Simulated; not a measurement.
# CoS4Mo2, PBEsol +U with spin-orbit coupling: a self-consistent calculation at fixed positions

Program: an electronic-structure code (development build), plane waves with its own PAW datasets. The cell matches entry 2106827 of the Crystallography Open Database, at 1.013 times its volume per atom.

## Input

Lengths are in Å, energies in eV and positions fractional. Keys for the starting density, mixing and convergence are left out.

```yaml
crystal:
  lattice:
    - [0.0, 3.291578, 0.0]
    - [3.711116, -1.645789, 5.185084]
    - [2.863502, 0.0, -5.185084]
  atoms:
    - { symbol: Co, position: [0.0, 0.0, 0.0], spin: 3, spin_axis: [0.03436, -0.98125, 0.18964] }
    - { symbol: S, position: [0.3622, 0.7244, 0.0228] }
    - { symbol: S, position: [0.6378, 0.2756, 0.9772] }
    - { symbol: S, position: [0.1045, 0.209, 0.4411] }
    - { symbol: S, position: [0.8955, 0.791, 0.5589] }
    - { symbol: Mo, position: [0.2569, 0.5138, 0.3095], spin: 2, spin_axis: [0.03436, -0.98125, 0.18964] }
    - { symbol: Mo, position: [0.7431, 0.4862, 0.6905], spin: 2, spin_axis: [0.03436, -0.98125, 0.18964] }
kpoints:
  mp_grid: { grid: [6, 3, 4], shift: [0.5, 0.0, 0.0] }
magnetization:
  noncollinear: true
  spin_orbit: true
scf:
  occupations: { method: fermi_dirac }
hamiltonian:
  pseudopotentials: { kind: paw_fr }
  xc: pbesol
  hubbard:
    projectors: all-electron-ortho-atomic
    sites: [{ species: Co, l: d, u_eff: 4.38 }]
basis:
  ecutwfc: 420
```

## Result

- Free energy: -18432.9609 eV per cell, -2633.2801 eV per atom (its zero depends on the PAW datasets)
- Energy extrapolated to zero smearing: -18432.9136 eV per cell
- Valence electrons: 69
- k-points at the start of the run: 36
- Spin: spinor wavefunctions
- Total spin moment of the cell: about (0.0, -1.8, 0.1) μB

Electrons near each atom are the smooth valence density's integral over a sphere (radii in Å: Co 1.39, S 1.32, Mo 1.40). The spheres may overlap, only waves up to 11 Å⁻¹ are summed, and the values aren't ionic charges. The spin moments are the program's own, under a smooth weight round each atom that overlaps its neighbours', so an atom can show some of a neighbour's spin and they needn't add up to the total.

| Atom | Electrons | Spin moment (x, y, z), μB |
|---|---|---|
| Co 1 | 16.67 | 0.04, -1.67, 0.04 |
| S 2 | 5.47 | 0.00, -0.01, 0.00 |
| S 3 | 5.47 | 0.00, -0.01, 0.00 |
| S 4 | 5.56 | 0.00, -0.01, 0.00 |
| S 5 | 5.56 | 0.00, -0.01, 0.00 |
| Mo 6 | 12.83 | 0.00, -0.02, 0.00 |
| Mo 7 | 12.83 | 0.00, -0.02, 0.00 |

Eigenvalues of the Hubbard occupation matrices (spin and orbital together):

- Co 1 3d: 0.12 0.13 0.88 0.92 0.95 0.96 0.96 0.97 0.97 0.98

Long-wave Fourier components of the smooth valence density, as its integral over the cell times exp(-iG·r), in electrons:

| h k l | d, Å | Re | Im |
|---|---|---|---|
| 0 1 0 | 5.755 | -6.81 | 0.00 |
| 0 0 1 | 5.346 | 7.49 | 0.00 |
| 0 1 -1 | 5.185 | 19.8 | 0.00 |
| 0 1 1 | 3.276 | 17.0 | 0.00 |
| 0 2 -1 | 3.166 | 10.1 | 0.00 |
| 1 0 0 | 3.165 | 13.0 | 0.00 |
| 1 -1 0 | 3.165 | 13.0 | 0.00 |
| 0 1 -2 | 2.959 | 19.8 | 0.00 |
| 0 2 0 | 2.878 | 18.0 | 0.00 |
| 1 0 -1 | 2.877 | 21.2 | 0.00 |
| 1 -1 1 | 2.877 | 21.2 | 0.00 |
| 0 0 2 | 2.673 | 9.12 | 0.00 |
| 0 2 -2 | 2.592 | -6.04 | 0.00 |
| 1 0 1 | 2.592 | -6.79 | 0.00 |

This state isn't known to be the ground state.
